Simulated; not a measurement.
# Bi2V6, a composed functional: a self-consistent calculation at fixed positions

Program: an electronic-structure code (development build), plane waves with its own PAW datasets. The cell is a known structure type with other elements put in, then strained and with its atoms displaced. It was generated, and needn't be a real material.

## Input

Lengths are in Å, energies in eV and positions fractional. Keys for the starting density, mixing and convergence are left out.

```yaml
crystal:
  lattice:
    - [5.019549, -0.010179, 0.057723]
    - [-0.010179, 4.809869, 0.032991]
    - [0.057723, 0.032991, 4.924426]
  atoms:
    - { symbol: Bi, position: [0.0022, 0.007299, 0.006414] }
    - { symbol: Bi, position: [0.504344, 0.503769, 0.499533] }
    - { symbol: V, position: [0.261927, 0.014083, 0.4969] }
    - { symbol: V, position: [0.501346, 0.757079, 0.993039] }
    - { symbol: V, position: [0.748077, 0.001319, 0.507213] }
    - { symbol: V, position: [0.494763, 0.245019, 0.995107] }
    - { symbol: V, position: [0.993426, 0.503614, 0.749569] }
    - { symbol: V, position: [0.998125, 0.502474, 0.249056] }
kpoints:
  mp_grid: { grid: [2, 2, 2], shift: [0, 0, 0] }
magnetization:
  spin_polarized: false
scf:
  occupations: { method: methfessel_paxton, width: 0.2606 }
hamiltonian:
  pseudopotentials: { kind: paw }
  xc:
    exchange: pbe
    correlation: pbe
    exx: { coeff: 0.156, omega: 0.134 }
basis:
  ecutwfc: 420
```

## Result

The hybrid ran on the mesh above. Its free energy and density were then corrected to a 4×4×4 mesh, by adding the change that a PBE run showed between the two meshes.

- Free energy: -42265.2454 eV per cell, -5283.1557 eV per atom (its zero depends on the PAW datasets)
- Valence electrons: 108
- k-points at the start of the run: 8
- Spin: not polarised

Electrons near each atom are the smooth valence density's integral over a sphere (radii in Å: Bi 1.40, V 1.40). The spheres may overlap, only waves up to 11 Å⁻¹ are summed, and the values aren't ionic charges.

| Atom | Electrons |
|---|---|
| Bi 1 | 13.38 |
| Bi 2 | 13.39 |
| V 3 | 12.47 |
| V 4 | 12.50 |
| V 5 | 12.48 |
| V 6 | 12.52 |
| V 7 | 12.47 |
| V 8 | 12.48 |

Long-wave Fourier components of the smooth valence density, as its integral over the cell times exp(-iG·r), in electrons:

| h k l | d, Å | Re | Im |
|---|---|---|---|
| 1 0 0 | 5.019 | -0.97 | 0.50 |
| 0 0 1 | 4.923 | 0.02 | 0.60 |
| 0 1 0 | 4.809 | 0.78 | -0.90 |
| 1 0 1 | 3.556 | -0.26 | -1.69 |
| 1 -1 0 | 3.480 | -0.71 | -0.60 |
| 1 0 -1 | 3.474 | 1.42 | 0.42 |
| 1 1 0 | 3.465 | -3.04 | -1.03 |
| 0 1 1 | 3.464 | 0.17 | 0.19 |
| 0 1 -1 | 3.417 | 0.54 | 0.33 |
| 1 1 1 | 2.869 | 0.12 | -0.50 |
| 1 -1 1 | 2.850 | -0.58 | -0.07 |
| 1 -1 -1 | 2.833 | 0.07 | 0.59 |
| 1 1 -1 | 2.800 | 0.61 | 0.15 |
| 2 0 0 | 2.509 | 27.2 | 1.51 |

This state isn't known to be the ground state.
